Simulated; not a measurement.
# TbPd2Ge2, r2SCAN: a self-consistent calculation at fixed positions

Program: an electronic-structure code (development build), plane waves with its own PAW datasets. The cell is a known structure type with other elements put in, at an estimated volume. It was generated, and needn't be a real material.

## Input

Lengths are in Å, energies in eV and positions fractional. Keys for the starting density, mixing and convergence are left out.

```yaml
crystal:
  lattice:
    - [0.0, 4.280373, 0.0]
    - [4.280373, 0.0, 0.0]
    - [2.140186, 2.140186, -5.034795]
  atoms:
    - { symbol: Tb, position: [0.0, 0.0, 0.0] }
    - { symbol: Pd, position: [0.75, 0.25, 0.5] }
    - { symbol: Pd, position: [0.25, 0.75, 0.5] }
    - { symbol: Ge, position: [0.375, 0.375, 0.25] }
    - { symbol: Ge, position: [0.625, 0.625, 0.75] }
kpoints:
  mp_grid: { grid: [5, 5, 4], shift: [0.0, 0.0, 0.0] }
magnetization:
  spin_polarized: false
scf:
  occupations: { method: fermi_dirac }
hamiltonian:
  pseudopotentials: { kind: paw }
  xc: r2scan
basis:
  ecutwfc: 500
```

## Result

- Free energy: -32532.7506 eV per cell, -6506.5501 eV per atom (its zero depends on the PAW datasets)
- Energy extrapolated to zero smearing: -32532.6564 eV per cell
- Valence electrons: 83
- k-points at the start of the run: 51 (the crystal's symmetry wasn't imposed)
- Spin: not polarised

Electrons near each atom are the smooth valence density's integral over a sphere (radii in Å: Tb 1.40, Pd 1.40, Ge 1.40). The spheres may overlap, only waves up to 11 Å⁻¹ are summed, and the values aren't ionic charges.

| Atom | Electrons |
|---|---|
| Tb 1 | 16.69 |
| Pd 2 | 17.58 |
| Pd 3 | 17.58 |
| Ge 4 | 13.29 |
| Ge 5 | 13.29 |

Long-wave Fourier components of the smooth valence density, as its integral over the cell times exp(-iG·r), in electrons:

| h k l | d, Å | Re | Im |
|---|---|---|---|
| 0 0 1 | 5.035 | -15.2 | 0.00 |
| 0 1 0 | 3.939 | -1.88 | 0.00 |
| 1 0 0 | 3.939 | -1.88 | 0.00 |
| 0 1 1 | 3.939 | -1.88 | 0.00 |
| 1 0 1 | 3.939 | -1.88 | 0.00 |
| 1 -1 0 | 3.027 | 7.53 | 0.00 |
| 1 1 1 | 3.027 | 7.53 | 0.00 |
| 0 1 -1 | 2.641 | 23.0 | 0.00 |
| 1 0 -1 | 2.641 | 23.0 | 0.00 |
| 0 1 2 | 2.641 | 23.0 | 0.00 |
| 1 0 2 | 2.641 | 23.0 | 0.00 |
| 1 1 0 | 2.594 | 30.7 | 0.00 |
| 1 -1 1 | 2.594 | 30.7 | 0.00 |
| 1 -1 -1 | 2.594 | 30.7 | 0.00 |

This state isn't known to be the ground state.
